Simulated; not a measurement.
# SiO6DySr2, a composed functional: a self-consistent calculation at fixed positions

Program: an electronic-structure code (development build), plane waves with its own PAW datasets. The cell is a known structure type with other elements put in, at an estimated volume. It was generated, and needn't be a real material.

## Input

Lengths are in Å, energies in eV and positions fractional. Keys for the starting density, mixing and convergence are left out.

```yaml
crystal:
  lattice:
    - [0.0, 4.180867, 4.180867]
    - [4.180867, 0.0, 4.180867]
    - [4.180867, 4.180867, 0.0]
  atoms:
    - { symbol: Si, position: [0.0, 0.0, 0.0] }
    - { symbol: O, position: [0.75, 0.25, 0.25] }
    - { symbol: O, position: [0.25, 0.75, 0.25] }
    - { symbol: O, position: [0.25, 0.75, 0.75] }
    - { symbol: O, position: [0.75, 0.25, 0.75] }
    - { symbol: O, position: [0.25, 0.25, 0.75] }
    - { symbol: O, position: [0.75, 0.75, 0.25] }
    - { symbol: Dy, position: [0.5, 0.5, 0.5] }
    - { symbol: Sr, position: [0.25, 0.25, 0.25] }
    - { symbol: Sr, position: [0.75, 0.75, 0.75] }
kpoints:
  mp_grid: { grid: [4, 4, 4], shift: [0.0, 0.0, 0.0] }
magnetization:
  spin_polarized: false
scf:
  occupations: { method: fermi_dirac }
  lower_state_search: "off"
hamiltonian:
  pseudopotentials: { kind: paw }
  xc: { exchange: rpw86, correlation: none }
basis:
  ecutwfc: 420
```

## Result

- Free energy: -21660.4544 eV per cell, -2166.0454 eV per atom (its zero depends on the PAW datasets)
- Energy extrapolated to zero smearing: -21660.2422 eV per cell
- Valence electrons: 80
- k-points at the start of the run: 8
- Spin: not polarised

Electrons near each atom are the smooth valence density's integral over a sphere (radii in Å: Si 1.40, O 0.95, Dy 1.40, Sr 1.40). The spheres may overlap, only waves up to 11 Å⁻¹ are summed, and the values aren't ionic charges.

| Atom | Electrons |
|---|---|
| Si 1 | 3.28 |
| O 2 | 5.64 |
| O 3 | 5.64 |
| O 4 | 5.64 |
| O 5 | 5.64 |
| O 6 | 5.64 |
| O 7 | 5.64 |
| Dy 8 | 18.51 |
| Sr 9 | 7.92 |
| Sr 10 | 7.92 |

Long-wave Fourier components of the smooth valence density, as its integral over the cell times exp(-iG·r), in electrons:

| h k l | d, Å | Re | Im |
|---|---|---|---|
| 0 0 1 | 4.828 | -14.0 | 0.00 |
| 0 1 0 | 4.828 | -14.0 | 0.00 |
| 1 0 0 | 4.828 | -14.0 | 0.00 |
| 1 1 1 | 4.828 | -14.0 | 0.00 |
| 0 1 1 | 4.181 | 14.9 | 0.00 |
| 1 0 1 | 4.181 | 14.9 | 0.00 |
| 1 1 0 | 4.181 | 14.9 | 0.00 |
| 0 1 -1 | 2.956 | 13.2 | 0.00 |
| 1 0 -1 | 2.956 | 13.2 | 0.00 |
| 1 1 2 | 2.956 | 13.2 | 0.00 |
| 1 2 1 | 2.956 | 13.2 | 0.00 |
| 1 -1 0 | 2.956 | 13.2 | 0.00 |
| 2 1 1 | 2.956 | 13.2 | 0.00 |
| 0 1 2 | 2.521 | -10.5 | 0.00 |

This state isn't known to be the ground state.
